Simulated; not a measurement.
# PdOs3N, a composed functional: a self-consistent calculation at fixed positions

Program: an electronic-structure code (development build), plane waves with its own PAW datasets. The cell is a known structure type with other elements put in, then strained and with its atoms displaced. It was generated, and needn't be a real material.

## Input

Lengths are in Å, energies in eV and positions fractional. Keys for the starting density, mixing and convergence are left out.

```yaml
crystal:
  lattice:
    - [3.910506, -0.04027, 0.010482]
    - [-0.04027, 3.945689, 0.055349]
    - [0.010482, 0.055349, 4.00959]
  atoms:
    - { symbol: Pd, position: [0.000626, 0.986665, 0.002838], spin: 1.0 }
    - { symbol: Os, position: [0.000719, 0.513283, 0.503513], spin: 2.0 }
    - { symbol: Os, position: [0.481386, 0.985516, 0.494558], spin: 2.0 }
    - { symbol: Os, position: [0.489449, 0.531522, 0.973614], spin: 2.0 }
    - { symbol: "N", position: [0.459687, 0.501531, 0.532441] }
kpoints:
  mp_grid: { grid: [5, 5, 5], shift: [0, 0, 0] }
magnetization:
  spin_polarized: true
scf:
  occupations: { method: fermi_dirac }
hamiltonian:
  pseudopotentials: { kind: paw }
  xc:
    exchange: pbe
    correlation: pbe
    exx: { coeff: 0.268, omega: 0.102 }
basis:
  ecutwfc: 420
```

## Result

- Free energy: -41512.5246 eV per cell, -8302.5049 eV per atom (its zero depends on the PAW datasets)
- Energy extrapolated to zero smearing: -41512.4988 eV per cell
- Valence electrons: 71
- k-points at the start of the run: 63
- Spin: collinear
- Total spin moment of the cell: about 1.1 μB

Electrons near each atom are the smooth valence density's integral over a sphere (radii in Å: Pd 1.40, Os 1.40, N 1.02). The spheres may overlap, only waves up to 11 Å⁻¹ are summed, and the values aren't ionic charges. The spin moments are the program's own, from other spheres that don't overlap.

| Atom | Electrons | Spin moment, μB |
|---|---|---|
| Pd 1 | 17.66 | 0.20 |
| Os 2 | 15.52 | 0.22 |
| Os 3 | 15.38 | 0.21 |
| Os 4 | 15.51 | 0.16 |
| N 5 | 5.84 | -0.01 |

Long-wave Fourier components of the smooth valence density, as its integral over the cell times exp(-iG·r), in electrons:

| h k l | d, Å | Re | Im |
|---|---|---|---|
| 0 0 1 | 4.008 | -1.33 | 2.32 |
| 0 1 0 | 3.944 | -1.05 | 5.44 |
| 1 0 0 | 3.910 | -0.96 | -3.15 |
| 0 1 1 | 2.851 | 5.61 | -1.71 |
| 1 0 1 | 2.807 | 5.76 | -0.56 |
| 1 -1 0 | 2.806 | 5.21 | 1.22 |
| 1 0 -1 | 2.791 | 5.31 | 2.99 |
| 0 1 -1 | 2.773 | 6.05 | 3.71 |
| 1 1 0 | 2.748 | 5.59 | -0.45 |
| 1 -1 -1 | 2.316 | 26.1 | -0.64 |
| 1 1 1 | 2.292 | 25.3 | 1.52 |
| 1 -1 1 | 2.282 | 24.7 | 2.31 |
| 1 1 -1 | 2.242 | 24.5 | -1.44 |
| 0 0 2 | 2.004 | 24.3 | 0.74 |

This state isn't known to be the ground state.
